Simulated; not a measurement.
# F6AuO2, a composed functional: a self-consistent calculation at fixed positions

Program: an electronic-structure code (development build), plane waves with its own PAW datasets. The cell matches entry 4331415 of the Crystallography Open Database, at 0.993 times its volume per atom.

## Input

Lengths are in Å, energies in eV and positions fractional. Keys for the starting density, mixing and convergence are left out.

```yaml
crystal:
  lattice:
    - [4.954884, 0.0, 0.0]
    - [-1.041484, 4.869705, 0.0]
    - [-0.060584, -1.022237, 4.918256]
  atoms:
    - { symbol: F, position: [0.0836, 0.7671, 0.6794] }
    - { symbol: F, position: [0.9164, 0.2329, 0.3206] }
    - { symbol: F, position: [0.3057, 0.9531, 0.2026] }
    - { symbol: F, position: [0.6943, 0.0469, 0.7974] }
    - { symbol: Au, position: [0.0, 0.0, 0.0] }
    - { symbol: O, position: [0.5392, 0.4276, 0.5536] }
    - { symbol: O, position: [0.4608, 0.5724, 0.4464] }
    - { symbol: F, position: [0.2282, 0.3219, 0.9101] }
    - { symbol: F, position: [0.7718, 0.6781, 0.0899] }
kpoints:
  mp_grid: { grid: [4, 4, 4], shift: [0.0, 0.0, 0.0] }
magnetization:
  spin_polarized: false
scf:
  occupations: { method: fermi_dirac, width: 0.0191 }
  lower_state_search: "off"
hamiltonian:
  pseudopotentials: { kind: paw }
  xc: { exchange: { slater: 0.62, pbe: 0.38 }, correlation: lyp }
basis:
  ecutwfc: 420
```

## Result

- Free energy: -18763.2605 eV per cell, -2084.8067 eV per atom (its zero depends on the PAW datasets)
- Energy extrapolated to zero smearing: -18763.2497 eV per cell
- Valence electrons: 73
- k-points at the start of the run: 36
- Spin: not polarised

Electrons near each atom are the smooth valence density's integral over a sphere (radii in Å: F 0.96, Au 1.40, O 0.95). The spheres may overlap, only waves up to 11 Å⁻¹ are summed, and the values aren't ionic charges.

| Atom | Electrons |
|---|---|
| F 1 | 6.63 |
| F 2 | 6.63 |
| F 3 | 6.64 |
| F 4 | 6.64 |
| Au 5 | 18.87 |
| O 6 | 6.09 |
| O 7 | 6.09 |
| F 8 | 6.63 |
| F 9 | 6.63 |

Long-wave Fourier components of the smooth valence density, as its integral over the cell times exp(-iG·r), in electrons:

| h k l | d, Å | Re | Im |
|---|---|---|---|
| 0 0 1 | 4.918 | 14.6 | 0.00 |
| 1 0 0 | 4.838 | 13.6 | 0.00 |
| 0 1 0 | 4.768 | 13.9 | 0.00 |
| 0 1 -1 | 3.836 | 19.8 | 0.00 |
| 1 -1 0 | 3.834 | 18.2 | 0.00 |
| 1 0 -1 | 3.549 | 16.5 | 0.00 |
| 1 0 1 | 3.357 | 16.3 | 0.00 |
| 1 -1 1 | 3.216 | 12.8 | 0.00 |
| 0 1 1 | 3.121 | 16.9 | 0.00 |
| 1 1 0 | 3.080 | 15.1 | 0.00 |
| 1 -1 -1 | 2.862 | 13.2 | 0.00 |
| 1 1 -1 | 2.831 | 12.1 | 0.00 |
| 0 0 2 | 2.459 | 4.96 | 0.00 |
| 1 1 1 | 2.434 | -25.2 | 0.00 |

This state isn't known to be the ground state.
